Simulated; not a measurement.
# Er2Br4Rb2, PBE: a self-consistent calculation at fixed positions

Program: an electronic-structure code (development build), plane waves with its own PAW datasets. The cell is a known structure type with other elements put in, then strained and with its atoms displaced. It was generated, and needn't be a real material.

## Input

Lengths are in Å, energies in eV and positions fractional. Keys for the starting density, mixing and convergence are left out.

```yaml
crystal:
  lattice:
    - [-0.014189, 4.621254, -0.011431]
    - [8.007172, -2.335207, 0.010749]
    - [-0.005096, 0.020049, -8.089415]
  atoms:
    - { symbol: Er, position: [0.094073, 0.192621, 0.251491] }
    - { symbol: Er, position: [0.885252, 0.801395, 0.73922] }
    - { symbol: Br, position: [0.018792, 0.995723, 0.992643] }
    - { symbol: Br, position: [0.989148, 0.992543, 0.505056] }
    - { symbol: Br, position: [0.283417, 0.604853, 0.750594] }
    - { symbol: Br, position: [0.73838, 0.39631, 0.245833] }
    - { symbol: Rb, position: [0.602105, 0.257056, 0.747931] }
    - { symbol: Rb, position: [0.396552, 0.754991, 0.250008] }
kpoints:
  mp_grid: { grid: [4, 3, 3], shift: [0.5, 0.5, 0.0] }
magnetization:
  spin_polarized: false
scf:
  occupations: { method: fermi_dirac }
  lower_state_search: "off"
hamiltonian:
  pseudopotentials: { kind: paw }
  xc: pbe
basis:
  ecutwfc: 420
```

## Result

- Free energy: -41849.1327 eV per cell, -5231.1416 eV per atom (its zero depends on the PAW datasets)
- Energy extrapolated to zero smearing: -41848.6310 eV per cell
- Valence electrons: 90
- k-points at the start of the run: 18
- Spin: not polarised

Electrons near each atom are the smooth valence density's integral over a sphere (radii in Å: Er 1.40, Br 1.40, Rb 1.40). The spheres may overlap, only waves up to 11 Å⁻¹ are summed, and the values aren't ionic charges.

| Atom | Electrons |
|---|---|
| Er 1 | 20.23 |
| Er 2 | 20.33 |
| Br 3 | 6.24 |
| Br 4 | 6.31 |
| Br 5 | 6.14 |
| Br 6 | 6.13 |
| Rb 7 | 7.45 |
| Rb 8 | 7.45 |

Long-wave Fourier components of the smooth valence density, as its integral over the cell times exp(-iG·r), in electrons:

| h k l | d, Å | Re | Im |
|---|---|---|---|
| 0 0 1 | 8.089 | -1.51 | 0.43 |
| 0 1 0 | 8.000 | 16.2 | 0.76 |
| 0 1 -1 | 5.692 | 28.4 | -0.41 |
| 0 1 1 | 5.685 | -29.6 | -1.92 |
| 1 -1 0 | 4.447 | 27.2 | 0.80 |
| 1 0 0 | 4.432 | 26.4 | 1.66 |
| 0 0 2 | 4.045 | -45.3 | -2.22 |
| 0 2 0 | 4.000 | -26.5 | 0.48 |
| 1 -1 1 | 3.905 | 18.5 | 1.80 |
| 1 0 1 | 3.894 | -19.6 | -3.02 |
| 1 -1 -1 | 3.889 | -20.8 | -2.24 |
| 1 0 -1 | 3.880 | 17.7 | 0.23 |
| 0 1 -2 | 3.611 | 0.69 | 0.53 |
| 0 1 2 | 3.608 | 4.91 | -0.17 |

This state isn't known to be the ground state.
